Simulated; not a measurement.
# SrPdHSi, a composed functional: a self-consistent calculation at fixed positions

Program: an electronic-structure code (development build), plane waves with its own PAW datasets. The cell is a known structure type with other elements put in, at an estimated volume. It was generated, and needn't be a real material.

## Input

Lengths are in Å, energies in eV and positions fractional. Keys for the starting density, mixing and convergence are left out.

```yaml
crystal:
  lattice:
    - [2.089614, 3.619317, 0.0]
    - [-2.089614, 3.619317, 0.0]
    - [0.0, 0.0, 4.991904]
  atoms:
    - { symbol: Sr, position: [0.0, 0.0, 0.0] }
    - { symbol: Pd, position: [0.6667, 0.6666, 0.5494] }
    - { symbol: H, position: [0.6667, 0.6666, 0.9031] }
    - { symbol: Si, position: [0.3333, 0.3334, 0.4444] }
kpoints:
  mp_grid: { grid: [3, 3, 3], shift: [0, 0, 0] }
magnetization:
  spin_polarized: false
scf:
  occupations: { method: gaussian, width: 0.1509 }
hamiltonian:
  pseudopotentials: { kind: paw }
  xc:
    exchange: pbe
    correlation: pbe
    exx: { coeff: 0.106, omega: 0.104 }
basis:
  ecutwfc: 420
```

## Result

The hybrid ran on the mesh above. Its free energy and density were then corrected to a 5×5×4 mesh, by adding the change that a PBE run showed between the two meshes.

- Free energy: -11172.8766 eV per cell, -2793.2191 eV per atom (its zero depends on the PAW datasets)
- Valence electrons: 33
- k-points at the start of the run: 10
- Spin: not polarised

Electrons near each atom are the smooth valence density's integral over a sphere (radii in Å: Sr 1.40, Pd 1.40, H 0.66, Si 1.40). The spheres may overlap, only waves up to 11 Å⁻¹ are summed, and the values aren't ionic charges.

| Atom | Electrons |
|---|---|
| Sr 1 | 8.05 |
| Pd 2 | 17.44 |
| H 3 | 0.66 |
| Si 4 | 3.25 |

Long-wave Fourier components of the smooth valence density, as its integral over the cell times exp(-iG·r), in electrons:

| h k l | d, Å | Re | Im |
|---|---|---|---|
| 0 0 1 | 4.992 | -9.03 | 4.26 |
| 0 1 0 | 3.619 | -2.19 | 10.8 |
| 1 0 0 | 3.619 | -2.18 | 10.8 |
| 1 1 0 | 3.619 | -2.18 | -10.8 |
| 0 1 1 | 2.930 | 6.41 | -9.87 |
| 0 1 -1 | 2.930 | 13.7 | -6.35 |
| 1 0 1 | 2.930 | 6.40 | -9.87 |
| 1 0 -1 | 2.930 | 13.7 | -6.36 |
| 1 1 1 | 2.930 | 13.7 | 6.36 |
| 1 1 -1 | 2.930 | 6.40 | 9.87 |
| 0 0 2 | 2.496 | 12.0 | -4.80 |
| 1 2 0 | 2.090 | 10.9 | 0.01 |
| 1 -1 0 | 2.090 | 10.9 | -0.01 |
| 2 1 0 | 2.090 | 10.9 | 0.00 |

This state isn't known to be the ground state.
